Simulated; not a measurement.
# S4Cu2Cr2, r2SCAN: a self-consistent calculation at fixed positions

Program: an electronic-structure code (development build), plane waves with its own PAW datasets. The cell is strained, with displaced atoms. It was generated, and needn't be a real material.

## Input

Lengths are in Å, energies in eV and positions fractional. Keys for the starting density, mixing and convergence are left out.

```yaml
crystal:
  lattice:
    - [5.32989, 3.200657, -0.013836]
    - [-1.636859, 2.958567, -0.072661]
    - [1.829244, 0.947181, 6.004138]
  atoms:
    - { symbol: S, position: [0.285677, 0.072828, 0.178904] }
    - { symbol: S, position: [0.768234, 0.439676, 0.222756] }
    - { symbol: S, position: [0.247287, 0.480904, 0.762507] }
    - { symbol: S, position: [0.765907, 0.033609, 0.740634] }
    - { symbol: Cu, position: [0.152906, 0.973671, 0.580865] }
    - { symbol: Cu, position: [0.627477, 0.509426, 0.557517] }
    - { symbol: Cr, position: [0.972581, 0.011003, 0.995084] }
    - { symbol: Cr, position: [0.491444, 0.431161, 0.964948] }
kpoints:
  mp_grid: { grid: [3, 5, 3], shift: [0.5, 0.0, 0.0] }
magnetization:
  spin_polarized: false
scf:
  occupations: { method: fermi_dirac }
  lower_state_search: "off"
hamiltonian:
  pseudopotentials: { kind: paw }
  xc: r2scan
basis:
  ecutwfc: 500
```

## Result

- Free energy: -23652.0401 eV per cell, -2956.5050 eV per atom (its zero depends on the PAW datasets)
- Energy extrapolated to zero smearing: -23651.8988 eV per cell
- Valence electrons: 90
- k-points at the start of the run: 23
- Spin: not polarised

Electrons near each atom are the smooth valence density's integral over a sphere (radii in Å: S 1.32, Cu 1.40, Cr 1.40). The spheres may overlap, only waves up to 11 Å⁻¹ are summed, and the values aren't ionic charges.

| Atom | Electrons |
|---|---|
| S 1 | 5.58 |
| S 2 | 5.70 |
| S 3 | 5.69 |
| S 4 | 5.64 |
| Cu 5 | 18.85 |
| Cu 6 | 19.07 |
| Cr 7 | 13.65 |
| Cr 8 | 13.92 |

Long-wave Fourier components of the smooth valence density, as the integral over the cell of the density times exp(-iG·r), in electrons:

| h k l | d, Å | Re | Im |
|---|---|---|---|
| 0 0 1 | 6.005 | -4.20 | 18.3 |
| 1 0 0 | 5.880 | -2.29 | -0.25 |
| 1 0 1 | 5.106 | 5.38 | -0.35 |
| 1 0 -1 | 3.652 | -0.55 | 1.33 |
| 0 1 0 | 3.377 | 0.58 | -5.19 |
| 1 0 2 | 3.112 | -6.35 | -1.73 |
| 2 0 1 | 3.060 | 34.2 | 29.7 |
| 0 0 2 | 3.002 | 27.0 | -20.3 |
| 0 1 -1 | 2.999 | 4.08 | -8.64 |
| 1 1 0 | 2.990 | 36.7 | -15.4 |
| 2 0 0 | 2.940 | 2.75 | -21.6 |
| 0 1 1 | 2.891 | 0.67 | -7.39 |
| 1 -1 0 | 2.870 | 33.3 | -23.4 |
| 1 1 1 | 2.823 | -1.87 | 34.1 |

This state isn't known to be the ground state. Spin polarisation was switched off, and a magnetic state may lie much lower.
